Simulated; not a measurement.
# WK2Cl6, B3LYP5: a self-consistent calculation at fixed positions

Program: an electronic-structure code (development build), plane waves with its own PAW datasets. The cell is a known structure type with other elements put in, at an estimated volume. It was generated, and needn't be a real material.

## Input

Lengths are in Å, energies in eV and positions fractional. Keys for the starting density, mixing and convergence are left out.

```yaml
crystal:
  lattice:
    - [0.0, 5.065717, 5.065717]
    - [5.065717, 0.0, 5.065717]
    - [5.065717, 5.065717, 0.0]
  atoms:
    - { symbol: W, position: [0.0, 0.0, 0.0] }
    - { symbol: K, position: [0.25, 0.25, 0.25] }
    - { symbol: K, position: [0.75, 0.75, 0.75] }
    - { symbol: Cl, position: [0.2312, 0.7688, 0.7688] }
    - { symbol: Cl, position: [0.7688, 0.2312, 0.7688] }
    - { symbol: Cl, position: [0.7688, 0.2312, 0.2312] }
    - { symbol: Cl, position: [0.2312, 0.7688, 0.2312] }
    - { symbol: Cl, position: [0.7688, 0.7688, 0.2312] }
    - { symbol: Cl, position: [0.2312, 0.2312, 0.7688] }
kpoints:
  mp_grid: { grid: [2, 2, 2], shift: [0, 0, 0] }
magnetization:
  spin_polarized: false
scf:
  occupations: { method: fermi_dirac }
hamiltonian:
  pseudopotentials: { kind: paw }
  xc: b3lyp5
basis:
  ecutwfc: 420
```

## Result

The hybrid ran on the mesh above. Its free energy and density were then corrected to a 3×3×3 mesh, by adding the change that a BLYP run showed between the two meshes.

- Free energy: -19983.5093 eV per cell, -2220.3899 eV per atom (its zero depends on the PAW datasets)
- Valence electrons: 74
- k-points at the start of the run: 3
- Spin: not polarised

Electrons near each atom are the smooth valence density's integral over a sphere (radii in Å: W 1.40, K 1.40, Cl 1.28). The spheres may overlap, only waves up to 11 Å⁻¹ are summed, and the values aren't ionic charges.

| Atom | Electrons |
|---|---|
| W 1 | 12.51 |
| K 2 | 7.77 |
| K 3 | 7.77 |
| Cl 4 | 6.29 |
| Cl 5 | 6.29 |
| Cl 6 | 6.29 |
| Cl 7 | 6.29 |
| Cl 8 | 6.29 |
| Cl 9 | 6.29 |

Long-wave Fourier components of the smooth valence density, as its integral over the cell times exp(-iG·r), in electrons:

| h k l | d, Å | Re | Im |
|---|---|---|---|
| 0 0 1 | 5.849 | 15.5 | 0.00 |
| 0 1 0 | 5.849 | 15.5 | 0.00 |
| 1 0 0 | 5.849 | 15.5 | 0.00 |
| 1 1 1 | 5.849 | 15.5 | 0.00 |
| 0 1 1 | 5.066 | 8.24 | 0.00 |
| 1 0 1 | 5.066 | 8.24 | 0.00 |
| 1 1 0 | 5.066 | 8.24 | 0.00 |
| 0 1 -1 | 3.582 | 11.8 | 0.00 |
| 1 0 -1 | 3.582 | 11.8 | 0.00 |
| 1 1 2 | 3.582 | 11.8 | 0.00 |
| 1 2 1 | 3.582 | 11.8 | 0.00 |
| 1 -1 0 | 3.582 | 11.8 | 0.00 |
| 2 1 1 | 3.582 | 11.8 | 0.00 |
| 0 1 2 | 3.055 | 6.53 | 0.00 |

This state isn't known to be the ground state.
